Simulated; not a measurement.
# CuP3, PBE: a self-consistent calculation at fixed positions

Program: an electronic-structure code (development build), plane waves with its own PAW datasets. The cell is a known structure type with other elements put in, at an estimated volume. It was generated, and needn't be a real material.

## Input

Lengths are in Å, energies in eV and positions fractional. Keys for the starting density, mixing and convergence are left out.

```yaml
crystal:
  lattice:
    - [4.647194, 0.0, 0.0]
    - [0.0, 4.647194, 0.0]
    - [0.0, 0.0, 4.647194]
  atoms:
    - { symbol: Cu, position: [0.0, 0.0, 0.0] }
    - { symbol: P, position: [0.5, 0.0, 0.0] }
    - { symbol: P, position: [0.0, 0.5, 0.0] }
    - { symbol: P, position: [0.0, 0.0, 0.5] }
kpoints:
  mp_grid: { grid: [4, 4, 4], shift: [0.5, 0.5, 0.5] }
magnetization:
  spin_polarized: false
scf:
  occupations: { method: fermi_dirac }
  lower_state_search: "off"
hamiltonian:
  pseudopotentials: { kind: paw }
  xc: pbe
basis:
  ecutwfc: 420
```

## Result

- Free energy: -8887.6064 eV per cell, -2221.9016 eV per atom (its zero depends on the PAW datasets)
- Energy extrapolated to zero smearing: -8887.5566 eV per cell
- Valence electrons: 34
- k-points at the start of the run: 4
- Spin: not polarised

Electrons near each atom are the smooth valence density's integral over a sphere (radii in Å: Cu 1.40, P 1.39). The spheres may overlap, only waves up to 11 Å⁻¹ are summed, and the values aren't ionic charges.

| Atom | Electrons |
|---|---|
| Cu 1 | 19.14 |
| P 2 | 4.03 |
| P 3 | 4.03 |
| P 4 | 4.03 |

Long-wave Fourier components of the smooth valence density, as its integral over the cell times exp(-iG·r), in electrons:

| h k l | d, Å | Re | Im |
|---|---|---|---|
| 0 0 1 | 4.647 | 19.9 | 0.00 |
| 0 1 0 | 4.647 | 19.9 | 0.00 |
| 1 0 0 | 4.647 | 19.9 | 0.00 |
| 0 1 1 | 3.286 | 13.1 | 0.00 |
| 0 1 -1 | 3.286 | 13.1 | 0.00 |
| 1 0 1 | 3.286 | 13.1 | 0.00 |
| 1 0 -1 | 3.286 | 13.1 | 0.00 |
| 1 1 0 | 3.286 | 13.1 | 0.00 |
| 1 -1 0 | 3.286 | 13.1 | 0.00 |
| 1 1 1 | 2.683 | 10.0 | 0.00 |
| 1 1 -1 | 2.683 | 10.0 | 0.00 |
| 1 -1 1 | 2.683 | 10.0 | 0.00 |
| 1 -1 -1 | 2.683 | 10.0 | 0.00 |
| 0 0 2 | 2.324 | 14.8 | 0.00 |

This state isn't known to be the ground state.
